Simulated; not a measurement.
# Yb2Co4, a composed functional: a self-consistent calculation at fixed positions

Program: an electronic-structure code (development build), plane waves with its own PAW datasets. The cell is a crystal's, with a point defect. It was generated, and needn't be a real material.

## Input

Lengths are in Å, energies in eV and positions fractional. Keys for the starting density, mixing and convergence are left out.

```yaml
crystal:
  lattice:
    - [-2.041182, 3.412294, 3.690534]
    - [4.277884, 0.106116, 0.015433]
    - [2.211158, 3.489722, -3.66277]
  atoms:
    - { symbol: Yb, position: [0.814293, 0.55056, 0.707306] }
    - { symbol: Co, position: [0.191792, 0.438305, 0.297682] }
    - { symbol: Co, position: [0.239962, 0.175417, 0.8857] }
    - { symbol: Yb, position: [0.619107, 0.149037, 0.286688] }
    - { symbol: Co, position: [0.779999, 0.862358, 0.091688] }
    - { symbol: Co, position: [0.382632, 0.848562, 0.714067] }
kpoints:
  mp_grid: { grid: [4, 5, 4], shift: [0.0, 0.5, 0.5] }
magnetization:
  spin_polarized: false
scf:
  occupations: { method: fermi_dirac, width: 0.0483 }
  lower_state_search: standard
hamiltonian:
  pseudopotentials: { kind: paw }
  xc: { exchange: r2scan, correlation: pbe }
basis:
  ecutwfc: 500
```

## Result

- Free energy: -48124.1007 eV per cell, -8020.6835 eV per atom (its zero depends on the PAW datasets)
- Energy extrapolated to zero smearing: -48124.0197 eV per cell
- Valence electrons: 116
- k-points at the start of the run: 40
- Spin: not polarised

Electrons near each atom are the smooth valence density's integral over a sphere (radii in Å: Yb 1.40, Co 1.39). The spheres may overlap, only waves up to 11 Å⁻¹ are summed, and the values aren't ionic charges.

| Atom | Electrons |
|---|---|
| Yb 1 | 22.08 |
| Co 2 | 16.11 |
| Co 3 | 16.45 |
| Yb 4 | 22.41 |
| Co 5 | 16.63 |
| Co 6 | 16.56 |

Long-wave Fourier components of the smooth valence density, as the integral over the cell of the density times exp(-iG·r), in electrons:

| h k l | d, Å | Re | Im |
|---|---|---|---|
| 1 0 0 | 5.054 | -9.01 | 8.21 |
| 0 0 1 | 5.016 | 6.16 | 1.76 |
| 0 1 1 | 3.716 | -5.62 | -7.67 |
| 0 1 0 | 3.708 | 3.98 | -4.80 |
| 1 -1 -1 | 3.686 | -4.77 | -1.78 |
| 1 0 -1 | 3.684 | -4.30 | -4.73 |
| 1 -1 0 | 3.555 | -7.84 | -3.34 |
| 1 0 1 | 3.448 | 13.6 | 3.89 |
| 1 1 0 | 2.629 | -32.3 | 3.79 |
| 1 -1 -2 | 2.603 | 31.8 | 4.65 |
| 1 1 1 | 2.586 | 43.9 | -2.03 |
| 0 1 2 | 2.568 | 43.1 | 4.52 |
| 0 1 -1 | 2.560 | 31.3 | 6.34 |
| 2 -1 -1 | 2.556 | -28.0 | 2.89 |

This state isn't known to be the ground state. Spin polarisation was switched off, and a magnetic state may lie much lower.
